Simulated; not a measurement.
# CrF3Rb, PBE: a self-consistent calculation at fixed positions

Program: an electronic-structure code (development build), plane waves with its own PAW datasets. The cell is a known structure type with other elements put in, at an estimated volume. It was generated, and needn't be a real material.

## Input

Lengths are in Å, energies in eV and positions fractional. Keys for the starting density, mixing and convergence are left out.

```yaml
crystal:
  lattice:
    - [4.34123423, 0.0, 0.0]
    - [0.0, 4.34123423, 0.0]
    - [0.0, 0.0, 4.34123423]
  atoms:
    - { symbol: Cr, position: [0.0, 0.0, 0.0], spin: 4.0 }
    - { symbol: F, position: [0.5, 0.0, 0.0] }
    - { symbol: F, position: [0.0, 0.5, 0.0] }
    - { symbol: F, position: [0.0, 0.0, 0.5] }
    - { symbol: Rb, position: [0.5, 0.5, 0.5] }
kpoints:
  mp_grid: { grid: [4, 4, 4], shift: [0.0, 0.0, 0.0] }
magnetization:
  spin_polarized: true
scf:
  occupations: { method: fermi_dirac, width: 0.0927 }
hamiltonian:
  pseudopotentials: { kind: paw }
  xc: pbe
basis:
  ecutwfc: 420
```

## Result

- Free energy: -9074.1549 eV per cell, -1814.8310 eV per atom (its zero depends on the PAW datasets)
- Energy extrapolated to zero smearing: -9074.1308 eV per cell
- Valence electrons: 44
- k-points at the start of the run: 10
- Spin: collinear
- Total spin moment of the cell: about 4.0 μB

Electrons near each atom are the smooth valence density's integral over a sphere (radii in Å: Cr 1.40, F 0.96, Rb 1.40). The spheres may overlap, only waves up to 11 Å⁻¹ are summed, and the values aren't ionic charges. The spin moments are the program's own, from other spheres that don't overlap.

| Atom | Electrons | Spin moment, μB |
|---|---|---|
| Cr 1 | 12.98 | 3.31 |
| F 2 | 6.69 | 0.02 |
| F 3 | 6.69 | 0.02 |
| F 4 | 6.69 | 0.02 |
| Rb 5 | 7.45 | 0.00 |

Long-wave Fourier components of the smooth valence density, as the integral over the cell of the density times exp(-iG·r), in electrons:

| h k l | d, Å | Re | Im |
|---|---|---|---|
| 0 0 1 | 4.341 | 11.5 | 0.00 |
| 0 1 0 | 4.341 | 11.5 | 0.00 |
| 1 0 0 | 4.341 | 11.5 | 0.00 |
| 0 1 1 | 3.070 | 8.19 | 0.00 |
| 0 1 -1 | 3.070 | 8.19 | 0.00 |
| 1 0 1 | 3.070 | 8.19 | 0.00 |
| 1 0 -1 | 3.070 | 8.19 | 0.00 |
| 1 1 0 | 3.070 | 8.19 | 0.00 |
| 1 -1 0 | 3.070 | 8.19 | 0.00 |
| 1 1 1 | 2.506 | -9.61 | 0.00 |
| 1 1 -1 | 2.506 | -9.61 | 0.00 |
| 1 -1 1 | 2.506 | -9.61 | 0.00 |
| 1 -1 -1 | 2.506 | -9.61 | 0.00 |
| 0 0 2 | 2.171 | 22.7 | 0.00 |

This state isn't known to be the ground state.
